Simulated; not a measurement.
# Nb3Si6, r2SCAN: a self-consistent calculation at fixed positions

Program: an electronic-structure code (development build), plane waves with its own PAW datasets. The cell is a known structure type with other elements put in, at an estimated volume. It was generated, and needn't be a real material.

## Input

Lengths are in Å, energies in eV and positions fractional. Keys for the starting density, mixing and convergence are left out.

```yaml
crystal:
  lattice:
    - [4.75002447, 0.0, 0.0]
    - [-2.37501224, 4.11364321, 0.0]
    - [0.0, 0.0, 6.52347717]
  atoms:
    - { symbol: Nb, position: [0.5, 0.0, 0.0] }
    - { symbol: Nb, position: [0.5, 0.5, 0.66667] }
    - { symbol: Nb, position: [0.0, 0.5, 0.33333] }
    - { symbol: Si, position: [0.15897, 0.31794, 0.0] }
    - { symbol: Si, position: [0.84103, 0.15897, 0.66667] }
    - { symbol: Si, position: [0.68206, 0.84103, 0.33333] }
    - { symbol: Si, position: [0.84103, 0.68206, 0.0] }
    - { symbol: Si, position: [0.15897, 0.84103, 0.66667] }
    - { symbol: Si, position: [0.31794, 0.15897, 0.33333] }
kpoints:
  mp_grid: { grid: [5, 5, 3], shift: [0.0, 0.0, 0.0] }
magnetization:
  spin_polarized: false
scf:
  occupations: { method: fermi_dirac }
  lower_state_search: "off"
hamiltonian:
  pseudopotentials: { kind: paw }
  xc: r2scan
basis:
  ecutwfc: 500
```

## Result

- Free energy: -17530.0534 eV per cell, -1947.7837 eV per atom (its zero depends on the PAW datasets)
- Energy extrapolated to zero smearing: -17529.9979 eV per cell
- Valence electrons: 63
- k-points at the start of the run: 10
- Spin: not polarised

Electrons near each atom are the smooth valence density's integral over a sphere (radii in Å: Nb 1.40, Si 1.40). The spheres may overlap, only waves up to 11 Å⁻¹ are summed, and the values aren't ionic charges.

| Atom | Electrons |
|---|---|
| Nb 1 | 11.67 |
| Nb 2 | 11.67 |
| Nb 3 | 11.67 |
| Si 4 | 3.74 |
| Si 5 | 3.74 |
| Si 6 | 3.74 |
| Si 7 | 3.74 |
| Si 8 | 3.74 |
| Si 9 | 3.74 |

Long-wave Fourier components of the smooth valence density, as its integral over the cell times exp(-iG·r), in electrons:

| h k l | d, Å | Re | Im |
|---|---|---|---|
| 0 1 0 | 4.114 | -6.28 | 0.00 |
| 1 0 0 | 4.114 | -6.28 | 0.00 |
| 1 -1 0 | 4.114 | -6.28 | 0.00 |
| 0 1 1 | 3.480 | 12.9 | 0.00 |
| 0 1 -1 | 3.480 | 12.9 | 0.00 |
| 1 0 1 | 3.480 | -6.47 | -11.2 |
| 1 0 -1 | 3.480 | -6.47 | 11.2 |
| 1 -1 1 | 3.480 | -6.47 | 11.2 |
| 1 -1 -1 | 3.480 | -6.47 | -11.2 |
| 0 1 2 | 2.556 | 9.97 | 0.00 |
| 0 1 -2 | 2.556 | 9.97 | 0.00 |
| 1 0 2 | 2.556 | -4.99 | 8.63 |
| 1 0 -2 | 2.556 | -4.99 | -8.63 |
| 1 -1 2 | 2.556 | -4.99 | -8.63 |

This state isn't known to be the ground state.
